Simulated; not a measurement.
# Fe6As6Mn5, r2SCAN +U: a self-consistent calculation at fixed positions

Program: an electronic-structure code (development build), plane waves with its own PAW datasets. The cell is a crystal's, with a point defect. It was generated, and needn't be a real material.

## Input

Lengths are in Å, energies in eV and positions fractional. Keys for the starting density, mixing and convergence are left out.

```yaml
crystal:
  lattice:
    - [6.160576, -0.028608, 0.013971]
    - [-3.097158, 5.284512, 3.472786]
    - [0.015811, 0.006493, 6.949606]
  atoms:
    - { symbol: Fe, position: [0.244996, 0.99811, 0.99644], spin: 4.0 }
    - { symbol: Fe, position: [0.262556, 0.018352, 0.480545], spin: 4.0 }
    - { symbol: Fe, position: [0.767655, 0.751493, 0.10828], spin: 4.0 }
    - { symbol: Fe, position: [0.716851, 0.750828, 0.640448], spin: 4.0 }
    - { symbol: Fe, position: [0.976025, 0.234772, 0.37893], spin: 4.0 }
    - { symbol: Fe, position: [0.981939, 0.245224, 0.880805], spin: 4.0 }
    - { symbol: As, position: [0.327434, 0.649591, 0.162959] }
    - { symbol: As, position: [0.325857, 0.673566, 0.653828] }
    - { symbol: As, position: [0.668962, 0.353069, 0.315314] }
    - { symbol: As, position: [0.659735, 0.318135, 0.850603] }
    - { symbol: As, position: [0.996587, 0.997359, 0.247337] }
    - { symbol: As, position: [0.988223, 0.965741, 0.758872] }
    - { symbol: Mn, position: [0.607029, 0.002374, 0.277548], spin: -4.5 }
    - { symbol: Mn, position: [0.560676, 0.973602, 0.757586], spin: -4.5 }
    - { symbol: Mn, position: [0.417929, 0.414855, 0.553566], spin: -4.5 }
    - { symbol: Mn, position: [0.976019, 0.579466, 0.459331], spin: -4.5 }
    - { symbol: Mn, position: [0.994161, 0.59678, 0.972249], spin: -4.5 }
kpoints:
  mp_grid: { grid: [4, 4, 3], shift: [0.5, 0.5, 0.5] }
magnetization:
  spin_polarized: true
scf:
  occupations: { method: fermi_dirac }
hamiltonian:
  pseudopotentials: { kind: paw }
  xc: r2scan
  hubbard:
    sites:
      - { species: Fe, l: d, u_eff: 1.01 }
      - { species: Mn, l: d, u_eff: 6.89 }
    projectors: all-electron-ortho-atomic
basis:
  ecutwfc: 500
```

## Result

- Free energy: -75605.7807 eV per cell, -4447.3989 eV per atom (its zero depends on the PAW datasets)
- Energy extrapolated to zero smearing: -75605.6628 eV per cell
- Valence electrons: 261
- k-points at the start of the run: 24
- Spin: collinear

Electrons near each atom are the smooth valence density's integral over a sphere (radii in Å: Fe 1.40, As 1.40, Mn 1.40). The spheres may overlap, only waves up to 11 Å⁻¹ are summed, and the values aren't ionic charges. The spin moments are the program's own, from other spheres that don't overlap.

| Atom | Electrons | Spin moment, μB |
|---|---|---|
| Fe 1 | 16.24 | 2.37 |
| Fe 2 | 16.21 | 2.38 |
| Fe 3 | 16.56 | 2.08 |
| Fe 4 | 16.36 | 2.17 |
| Fe 5 | 16.26 | 2.27 |
| Fe 6 | 16.12 | 2.44 |
| As 7 | 14.67 | 0.10 |
| As 8 | 14.96 | 0.08 |
| As 9 | 15.01 | 0.07 |
| As 10 | 14.79 | 0.08 |
| As 11 | 14.98 | 0.03 |
| As 12 | 15.27 | 0.04 |
| Mn 13 | 14.56 | -4.19 |
| Mn 14 | 14.43 | -4.27 |
| Mn 15 | 14.31 | -4.36 |
| Mn 16 | 14.40 | -4.28 |
| Mn 17 | 14.68 | -4.07 |

Long-wave Fourier components of the smooth valence density, as its integral over the cell times exp(-iG·r), in electrons:

| h k l | d, Å | Re | Im |
|---|---|---|---|
| 0 1 1 | 5.806 | 4.14 | 7.12 |
| 0 0 1 | 5.796 | -8.76 | 2.08 |
| 1 -1 0 | 5.340 | -1.96 | -1.96 |
| 1 0 0 | 5.296 | 19.0 | 12.9 |
| 0 1 0 | 5.267 | 21.5 | 10.4 |
| 1 0 1 | 4.620 | 19.2 | -1.85 |
| 1 -1 -1 | 4.599 | -6.15 | -8.70 |
| 1 -1 1 | 3.483 | -10.7 | -2.12 |
| 1 -2 -1 | 3.479 | 3.18 | -10.2 |
| 0 1 2 | 3.475 | 40.9 | 11.0 |
| 1 1 1 | 3.463 | -1.87 | -6.89 |
| 1 0 -1 | 3.450 | 11.4 | 14.8 |
| 0 2 1 | 3.136 | -21.3 | -13.5 |
| 0 1 -1 | 3.131 | 11.8 | 6.79 |

This state isn't known to be the ground state.
